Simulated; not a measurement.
# SBeO4, r2SCAN: a self-consistent calculation at fixed positions

Program: an electronic-structure code (development build), plane waves with its own PAW datasets. The cell is a known structure type with other elements put in, at an estimated volume, with no exact symmetry. It was generated, and needn't be a real material.

## Input

Lengths are in Å, energies in eV and positions fractional. Keys for the starting density, mixing and convergence are left out.

```yaml
crystal:
  lattice:
    - [0.11817267, 4.58312814, 0.02693088]
    - [4.4561903, 0.11817267, 0.00054832]
    - [2.28676024, 2.32995671, -3.46131774]
  atoms:
    - { symbol: S, position: [0.015788, 0.98258, 0.976059] }
    - { symbol: Be, position: [0.764683, 0.231807, 0.487789] }
    - { symbol: O, position: [0.330856, 0.945634, 0.796064] }
    - { symbol: O, position: [0.995677, 0.07987, 0.2543] }
    - { symbol: O, position: [0.910245, 0.257401, 0.735413] }
    - { symbol: O, position: [0.753606, 0.638457, 0.246586] }
kpoints:
  mp_grid: { grid: [5, 5, 5], shift: [0.5, 0.5, 0.5] }
magnetization:
  spin_polarized: false
scf:
  occupations: { method: fermi_dirac }
  lower_state_search: "off"
hamiltonian:
  pseudopotentials: { kind: paw }
  xc: r2scan
basis:
  ecutwfc: 500
```

## Result

- Free energy: -3273.7565 eV per cell, -545.6261 eV per atom (its zero depends on the PAW datasets)
- Energy extrapolated to zero smearing: -3273.7565 eV per cell
- Valence electrons: 32
- k-points at the start of the run: 63
- Spin: not polarised

Electrons near each atom are the smooth valence density's integral over a sphere (radii in Å: S 1.32, Be 1.31, O 0.95). The spheres may overlap, only waves up to 11 Å⁻¹ are summed, and the values aren't ionic charges.

| Atom | Electrons |
|---|---|
| S 1 | 10.85 |
| Be 2 | 4.27 |
| O 3 | 6.25 |
| O 4 | 6.02 |
| O 5 | 6.04 |
| O 6 | 6.07 |

Long-wave Fourier components of the smooth valence density, as the integral over the cell of the density times exp(-iG·r), in electrons:

| h k l | d, Å | Re | Im |
|---|---|---|---|
| 1 0 0 | 3.844 | 10.2 | 3.93 |
| 1 0 1 | 3.803 | 8.53 | -5.25 |
| 0 1 1 | 3.749 | 8.72 | 5.62 |
| 0 1 0 | 3.748 | 8.70 | -2.26 |
| 0 0 1 | 3.475 | 3.03 | 0.02 |
| 1 1 1 | 3.278 | 4.72 | 0.45 |
| 1 -1 0 | 3.111 | 3.18 | -0.35 |
| 1 1 0 | 2.395 | 3.24 | -11.2 |
| 1 1 2 | 2.375 | 1.15 | 10.6 |
| 1 -1 -1 | 2.327 | 1.92 | 9.02 |
| 1 -1 1 | 2.309 | -0.42 | -11.8 |
| 2 0 1 | 2.289 | -5.26 | 0.15 |
| 0 2 1 | 2.226 | -6.57 | -1.02 |
| 1 0 -1 | 2.077 | -4.37 | 0.87 |

This state isn't known to be the ground state.
